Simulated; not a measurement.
# SnLiMgPd, PBE0: a self-consistent calculation at fixed positions

Program: an electronic-structure code (development build), plane waves with its own PAW datasets. The cell matches entry 7221473 of the Crystallography Open Database, at 1.029 times its volume per atom.

## Input

Lengths are in Å, energies in eV and positions fractional. Keys for the starting density, mixing and convergence are left out.

```yaml
crystal:
  lattice:
    - [0.0, 3.24045793, 3.24045793]
    - [3.24045793, 0.0, 3.24045793]
    - [3.24045793, 3.24045793, 0.0]
  atoms:
    - { symbol: Sn, position: [0.0, 0.0, 0.0], spin: 0.0 }
    - { symbol: Li, position: [0.75, 0.75, 0.75], spin: 0.0 }
    - { symbol: Mg, position: [0.5, 0.5, 0.5], spin: 0.0 }
    - { symbol: Pd, position: [0.25, 0.25, 0.25], spin: 1.0 }
kpoints:
  mp_grid: { grid: [3, 3, 3], shift: [0, 0, 0] }
magnetization:
  spin_polarized: true
scf:
  occupations: { method: fermi_dirac }
hamiltonian:
  pseudopotentials: { kind: paw }
  xc: pbe0
basis:
  ecutwfc: 420
```

## Result

The hybrid ran on the mesh above. Its free energy and density were then corrected to a 5×5×5 mesh, by adding the change that a PBE run showed between the two meshes.

- Free energy: -15134.0221 eV per cell, -3783.5055 eV per atom (its zero depends on the PAW datasets)
- Valence electrons: 45
- k-points at the start of the run: 4
- Spin: collinear
- Total spin moment of the cell: about 0.4 μB

Electrons near each atom are the smooth valence density's integral over a sphere (radii in Å: Sn 1.40, Li 1.40, Mg 1.40, Pd 1.40). The spheres may overlap, only waves up to 11 Å⁻¹ are summed, and the values aren't ionic charges. The spin moments are the program's own, from other spheres that don't overlap.

| Atom | Electrons | Spin moment, μB |
|---|---|---|
| Sn 1 | 12.33 | 0.10 |
| Li 2 | 2.83 | 0.02 |
| Mg 3 | 8.96 | 0.01 |
| Pd 4 | 17.43 | 0.07 |

Long-wave Fourier components of the smooth valence density, as its integral over the cell times exp(-iG·r), in electrons:

| h k l | d, Å | Re | Im |
|---|---|---|---|
| 0 0 1 | 3.742 | 1.89 | -11.5 |
| 0 1 0 | 3.742 | 1.89 | -11.5 |
| 1 0 0 | 3.742 | 1.89 | -11.5 |
| 1 1 1 | 3.742 | 1.89 | 11.5 |
| 0 1 1 | 3.240 | 1.67 | 0.00 |
| 1 0 1 | 3.240 | 1.67 | 0.00 |
| 1 1 0 | 3.240 | 1.67 | 0.00 |
| 0 1 -1 | 2.291 | 22.8 | 0.00 |
| 1 0 -1 | 2.291 | 22.8 | 0.00 |
| 1 1 2 | 2.291 | 22.8 | 0.00 |
| 1 -1 0 | 2.291 | 22.8 | 0.00 |
| 1 2 1 | 2.291 | 22.8 | 0.00 |
| 2 1 1 | 2.291 | 22.8 | 0.00 |
| 0 1 2 | 1.954 | -0.63 | 5.62 |

This state isn't known to be the ground state.
